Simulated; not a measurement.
# Eu2O2I, PBE: a self-consistent calculation at fixed positions

Program: an electronic-structure code (development build), plane waves with its own PAW datasets. The cell is a crystal's, with a point defect. It was generated, and needn't be a real material.

## Input

Lengths are in Å, energies in eV and positions fractional. Keys for the starting density, mixing and convergence are left out.

```yaml
crystal:
  lattice:
    - [4.064956, -0.066094, 0.172816]
    - [-0.066094, 4.003444, -0.070631]
    - [0.397567, -0.16249, 9.17585]
  atoms:
    - { symbol: Eu, position: [0.993042, 0.517629, 0.118842] }
    - { symbol: Eu, position: [0.516565, 0.991743, 0.883258] }
    - { symbol: O, position: [0.990934, 0.004212, 0.003297] }
    - { symbol: O, position: [0.497291, 0.507952, 0.988506] }
    - { symbol: I, position: [0.004902, 0.499289, 0.667311] }
kpoints:
  mp_grid: { grid: [5, 5, 2], shift: [0.0, 0.5, 0.5] }
magnetization:
  spin_polarized: false
scf:
  occupations: { method: cold, width: 0.1029 }
  lower_state_search: "off"
hamiltonian:
  pseudopotentials: { kind: paw }
  xc: pbe
basis:
  ecutwfc: 420
```

## Result

- Free energy: -26174.6014 eV per cell, -5234.9203 eV per atom (its zero depends on the PAW datasets)
- Energy extrapolated to zero smearing: -26174.6188 eV per cell
- Valence electrons: 63
- k-points at the start of the run: 25
- Spin: not polarised

Electrons near each atom are the smooth valence density's integral over a sphere (radii in Å: Eu 1.40, O 0.95, I 1.40). The spheres may overlap, only waves up to 11 Å⁻¹ are summed, and the values aren't ionic charges.

| Atom | Electrons |
|---|---|
| Eu 1 | 14.90 |
| Eu 2 | 14.90 |
| O 3 | 5.70 |
| O 4 | 5.71 |
| I 5 | 15.13 |

Long-wave Fourier components of the smooth valence density, as the integral over the cell of the density times exp(-iG·r), in electrons:

| h k l | d, Å | Re | Im |
|---|---|---|---|
| 0 0 1 | 9.147 | 27.0 | 14.2 |
| 0 0 2 | 4.573 | 6.60 | -11.1 |
| 1 0 0 | 4.052 | 12.6 | 1.58 |
| 0 1 0 | 4.000 | -12.4 | 1.99 |
| 1 0 1 | 3.827 | -6.19 | -3.79 |
| 0 1 -1 | 3.711 | 5.57 | -2.85 |
| 0 1 1 | 3.621 | 6.40 | 5.77 |
| 1 0 -1 | 3.594 | -5.67 | 6.83 |
| 1 0 2 | 3.169 | -6.47 | -29.7 |
| 0 1 -2 | 3.062 | 5.04 | -27.3 |
| 0 0 3 | 3.049 | 7.27 | 0.60 |
| 0 1 2 | 2.962 | 5.90 | 27.0 |
| 1 0 -2 | 2.913 | -4.49 | 28.5 |
| 1 -1 0 | 2.891 | -19.3 | 1.02 |

This state isn't known to be the ground state. Spin polarisation was switched off, and a magnetic state may lie much lower.
